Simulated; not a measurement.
# CoSmTe3, a composed functional: a self-consistent calculation at fixed positions

Program: an electronic-structure code (development build), plane waves with its own PAW datasets. The cell is a known structure type with other elements put in, at an estimated volume. It was generated, and needn't be a real material.

## Input

Lengths are in Å, energies in eV and positions fractional. Keys for the starting density, mixing and convergence are left out.

```yaml
crystal:
  lattice:
    - [4.913615, 0.0, 0.0]
    - [0.0, 4.913615, 0.0]
    - [0.0, 0.0, 4.913615]
  atoms:
    - { symbol: Co, position: [0.5, 0.5, 0.5] }
    - { symbol: Sm, position: [0.0, 0.0, 0.0] }
    - { symbol: Te, position: [0.5, 0.5, 0.0] }
    - { symbol: Te, position: [0.0, 0.5, 0.5] }
    - { symbol: Te, position: [0.5, 0.0, 0.5] }
kpoints:
  mp_grid: { grid: [2, 2, 2], shift: [0, 0, 0] }
magnetization:
  spin_polarized: false
scf:
  occupations: { method: fermi_dirac }
hamiltonian:
  pseudopotentials: { kind: paw }
  xc:
    exchange: pbe
    correlation: pbe
    exx: { coeff: 0.243, omega: 0.24 }
basis:
  ecutwfc: 420
```

## Result

The hybrid ran on the mesh above. Its free energy and density were then corrected to a 4×4×4 mesh, by adding the change that a PBE run showed between the two meshes.

- Free energy: -34319.1535 eV per cell, -6863.8307 eV per atom (its zero depends on the PAW datasets)
- Valence electrons: 81
- Spin: not polarised

Electrons near each atom are the smooth valence density's integral over a sphere (radii in Å: Co 1.39, Sm 1.40, Te 1.40). The spheres may overlap, only waves up to 11 Å⁻¹ are summed, and the values aren't ionic charges.

| Atom | Electrons |
|---|---|
| Co 1 | 17.22 |
| Sm 2 | 13.68 |
| Te 3 | 14.30 |
| Te 4 | 14.29 |
| Te 5 | 14.30 |

Long-wave Fourier components of the smooth valence density, as its integral over the cell times exp(-iG·r), in electrons:

| h k l | d, Å | Re | Im |
|---|---|---|---|
| 0 0 1 | 4.914 | -15.6 | 0.00 |
| 0 1 0 | 4.914 | -15.6 | 0.00 |
| 1 0 0 | 4.914 | -15.6 | 0.00 |
| 0 1 1 | 3.474 | 12.8 | 0.00 |
| 0 1 -1 | 3.474 | 12.8 | 0.00 |
| 1 0 1 | 3.474 | 12.8 | 0.00 |
| 1 0 -1 | 3.474 | 12.8 | 0.00 |
| 1 1 0 | 3.474 | 12.8 | 0.00 |
| 1 -1 0 | 3.474 | 12.8 | 0.00 |
| 1 1 1 | 2.837 | 22.7 | 0.00 |
| 1 1 -1 | 2.837 | 22.7 | 0.00 |
| 1 -1 1 | 2.837 | 22.7 | 0.00 |
| 1 -1 -1 | 2.837 | 22.7 | 0.00 |
| 0 0 2 | 2.457 | 41.4 | 0.00 |

A later search on this cell and these settings reached a lower state, so the state above isn't the ground state.
